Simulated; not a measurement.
# O4SmClBi2Ni, r2SCAN: a self-consistent calculation at fixed positions

Program: an electronic-structure code (development build), plane waves with its own PAW datasets. The cell is a crystal's, with a point defect. It was generated, and needn't be a real material.

## Input

Lengths are in Å, energies in eV and positions fractional. Keys for the starting density, mixing and convergence are left out.

```yaml
crystal:
  lattice:
    - [4.060216, 0.051182, -0.064664]
    - [0.051182, 4.1278, 0.067594]
    - [-0.148885, 0.15563, 9.404381]
  atoms:
    - { symbol: O, position: [0.493918, 0.001723, 0.841991] }
    - { symbol: O, position: [0.999688, 0.491528, 0.841995] }
    - { symbol: O, position: [0.489512, 0.008478, 0.158152] }
    - { symbol: O, position: [0.01097, 0.504702, 0.160944] }
    - { symbol: Sm, position: [0.99423, 0.998173, 0.002339] }
    - { symbol: Cl, position: [0.011044, 0.98749, 0.500338] }
    - { symbol: Bi, position: [0.49292, 0.513787, 0.720786] }
    - { symbol: Bi, position: [0.507169, 0.504134, 0.278766] }
    - { symbol: Ni, position: [0.509519, 0.994627, 0.505484] }
kpoints:
  mp_grid: { grid: [5, 4, 2], shift: [0.0, 0.5, 0.0] }
magnetization:
  spin_polarized: false
scf:
  occupations: { method: fermi_dirac }
  lower_state_search: standard
hamiltonian:
  pseudopotentials: { kind: paw }
  xc: r2scan
total_charge: -2
basis:
  ecutwfc: 500
```

## Result

- Free energy: -42259.7597 eV per cell, -4695.5289 eV per atom (its zero depends on the PAW datasets)
- Energy extrapolated to zero smearing: -42259.6199 eV per cell
- Valence electrons: 97
- k-points at the start of the run: 20
- Spin: not polarised

Electrons near each atom are the smooth valence density's integral over a sphere (radii in Å: O 0.95, Sm 1.40, Cl 1.28, Bi 1.40, Ni 1.38). The spheres may overlap, only waves up to 11 Å⁻¹ are summed, and the values aren't ionic charges.

| Atom | Electrons |
|---|---|
| O 1 | 5.68 |
| O 2 | 5.67 |
| O 3 | 5.69 |
| O 4 | 5.69 |
| Sm 5 | 13.75 |
| Cl 6 | 6.67 |
| Bi 7 | 12.83 |
| Bi 8 | 12.83 |
| Ni 9 | 18.33 |

Long-wave Fourier components of the smooth valence density, as its integral over the cell times exp(-iG·r), in electrons:

| h k l | d, Å | Re | Im |
|---|---|---|---|
| 0 0 1 | 9.397 | -1.43 | 0.33 |
| 0 0 2 | 4.698 | 3.52 | -1.44 |
| 0 1 0 | 4.125 | 11.0 | 1.71 |
| 1 0 0 | 4.058 | -20.0 | 0.11 |
| 0 1 1 | 3.825 | -5.69 | -0.72 |
| 1 0 -1 | 3.770 | 24.2 | 0.01 |
| 0 1 -1 | 3.731 | -4.88 | -1.66 |
| 1 0 1 | 3.682 | 24.7 | -1.38 |
| 0 1 2 | 3.153 | 42.7 | -1.09 |
| 0 0 3 | 3.132 | -18.5 | 1.36 |
| 1 0 -2 | 3.121 | 14.5 | 0.42 |
| 0 1 -2 | 3.050 | 40.8 | 1.43 |
| 1 0 2 | 3.023 | 12.6 | 2.00 |
| 1 1 0 | 2.931 | -4.21 | -0.07 |

This state isn't known to be the ground state.
